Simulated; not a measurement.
# Fe3S4Cs2, a composed functional: a self-consistent calculation at fixed positions

Program: an electronic-structure code (development build), plane waves with its own PAW datasets. The cell is a known structure type with other elements put in, then strained and with its atoms displaced. It was generated, and needn't be a real material.

## Input

Lengths are in Å, energies in eV and positions fractional. Keys for the starting density, mixing and convergence are left out.

```yaml
crystal:
  lattice:
    - [-5.456746, -0.116289, 3.123388]
    - [5.506016, 0.046775, 3.207124]
    - [0.126737, 6.815401, 3.091281]
  atoms:
    - { symbol: Fe, position: [0.005802, 0.053983, 0.000122] }
    - { symbol: S, position: [0.703008, 0.997904, 0.263954] }
    - { symbol: S, position: [0.225815, 0.9855, 0.748983] }
    - { symbol: S, position: [0.984367, 0.295171, 0.755806] }
    - { symbol: S, position: [0.09668, 0.809324, 0.214936] }
    - { symbol: Fe, position: [0.960393, 0.435304, 0.045068] }
    - { symbol: Fe, position: [0.457528, 0.973096, 0.011909] }
    - { symbol: Cs, position: [0.635854, 0.671088, 0.700506] }
    - { symbol: Cs, position: [0.377122, 0.356742, 0.294101] }
kpoints:
  mp_grid: { grid: [4, 4, 3], shift: [0.0, 0.0, 0.5] }
magnetization:
  spin_polarized: false
scf:
  occupations: { method: fermi_dirac, width: 0.0595 }
  lower_state_search: "off"
hamiltonian:
  pseudopotentials: { kind: paw }
  xc: { exchange: rpbe, correlation: pbe }
total_charge: -1
basis:
  ecutwfc: 420
```

## Result

- Free energy: -28431.9983 eV per cell, -3159.1109 eV per atom (its zero depends on the PAW datasets)
- Energy extrapolated to zero smearing: -28431.9102 eV per cell
- Valence electrons: 91
- k-points at the start of the run: 26
- Spin: not polarised

Electrons near each atom are the smooth valence density's integral over a sphere (radii in Å: Fe 1.40, S 1.32, Cs 1.40). The spheres may overlap, only waves up to 11 Å⁻¹ are summed, and the values aren't ionic charges.

| Atom | Electrons |
|---|---|
| Fe 1 | 15.91 |
| S 2 | 5.36 |
| S 3 | 5.25 |
| S 4 | 5.35 |
| S 5 | 5.51 |
| Fe 6 | 15.28 |
| Fe 7 | 15.56 |
| Cs 8 | 6.75 |
| Cs 9 | 6.76 |

Long-wave Fourier components of the smooth valence density, as its integral over the cell times exp(-iG·r), in electrons:

| h k l | d, Å | Re | Im |
|---|---|---|---|
| 0 0 1 | 6.847 | 40.7 | -5.16 |
| 1 -1 0 | 5.479 | -6.44 | 5.28 |
| 0 1 0 | 5.126 | 17.3 | -6.99 |
| 1 0 0 | 5.118 | 13.7 | -2.84 |
| 0 1 1 | 5.111 | 13.8 | -6.73 |
| 1 0 1 | 5.000 | 15.4 | -1.55 |
| 1 -1 -1 | 4.342 | -15.4 | -1.79 |
| 1 -1 1 | 4.217 | -16.8 | 8.86 |
| 1 0 -1 | 3.557 | 15.0 | -1.57 |
| 0 1 -1 | 3.525 | 15.6 | -7.17 |
| 0 1 2 | 3.510 | 13.8 | -2.40 |
| 1 0 2 | 3.440 | 12.5 | -5.33 |
| 0 0 2 | 3.423 | 15.7 | -9.35 |
| 1 1 1 | 3.164 | 5.91 | -14.9 |

This state isn't known to be the ground state.
